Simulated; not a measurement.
# Ni2F6, r2SCAN: a self-consistent calculation at fixed positions

Program: an electronic-structure code (development build), plane waves with its own PAW datasets. The cell is a known structure type with other elements put in, at an estimated volume. It was generated, and needn't be a real material.

## Input

Lengths are in Å, energies in eV and positions fractional. Keys for the starting density, mixing and convergence are left out.

```yaml
crystal:
  lattice:
    - [2.49163696, 4.31563901, 0.0]
    - [-2.49163696, 4.31563901, 0.0]
    - [0.0, -2.87709301, 4.40205679]
  atoms:
    - { symbol: Ni, position: [0.0, 0.0, 0.0] }
    - { symbol: Ni, position: [0.5, 0.5, 0.5] }
    - { symbol: F, position: [0.8653, 0.6347, 0.75] }
    - { symbol: F, position: [0.25, 0.8653, 0.75] }
    - { symbol: F, position: [0.6347, 0.25, 0.75] }
    - { symbol: F, position: [0.1347, 0.3653, 0.25] }
    - { symbol: F, position: [0.75, 0.1347, 0.25] }
    - { symbol: F, position: [0.3653, 0.75, 0.25] }
kpoints:
  mp_grid: { grid: [5, 5, 4], shift: [0.0, 0.0, 0.0] }
magnetization:
  spin_polarized: true
scf:
  occupations: { method: fermi_dirac }
hamiltonian:
  pseudopotentials: { kind: paw }
  xc: r2scan
basis:
  ecutwfc: 500
```

## Result

- Free energy: -16547.0543 eV per cell, -2068.3818 eV per atom (its zero depends on the PAW datasets)
- Energy extrapolated to zero smearing: -16547.0266 eV per cell
- Valence electrons: 78
- k-points at the start of the run: 33
- Spin: collinear
- Total spin moment of the cell: about 2.0 μB

Electrons near each atom are the smooth valence density's integral over a sphere (radii in Å: Ni 1.38, F 0.96). The spheres may overlap, only waves up to 11 Å⁻¹ are summed, and the values aren't ionic charges. The spin moments are the program's own, from other spheres that don't overlap.

| Atom | Electrons | Spin moment, μB |
|---|---|---|
| Ni 1 | 18.21 | 0.98 |
| Ni 2 | 18.21 | 0.98 |
| F 3 | 6.71 | -0.01 |
| F 4 | 6.71 | -0.01 |
| F 5 | 6.71 | -0.01 |
| F 6 | 6.71 | -0.01 |
| F 7 | 6.71 | -0.01 |
| F 8 | 6.71 | -0.01 |

Long-wave Fourier components of the smooth valence density, as its integral over the cell times exp(-iG·r), in electrons:

| h k l | d, Å | Re | Im |
|---|---|---|---|
| 0 1 -1 | 3.612 | 34.3 | 0.00 |
| 1 0 -1 | 3.612 | 34.3 | 0.00 |
| 1 1 0 | 3.612 | 34.3 | 0.00 |
| 0 1 1 | 2.622 | 19.8 | 0.00 |
| 1 0 1 | 2.622 | 19.8 | 0.00 |
| 1 1 -2 | 2.622 | 19.8 | 0.00 |
| 1 -1 0 | 2.492 | 10.8 | 0.00 |
| 1 2 -1 | 2.492 | 10.8 | 0.00 |
| 2 1 -1 | 2.492 | 10.8 | 0.00 |
| 0 0 2 | 2.201 | -3.83 | 0.00 |
| 1 -1 1 | 2.168 | 20.0 | 0.00 |
| 1 2 -2 | 2.168 | -20.0 | 0.00 |
| 1 -1 -1 | 2.168 | -20.0 | 0.00 |
| 2 1 -2 | 2.168 | 20.0 | 0.00 |

This state isn't known to be the ground state.
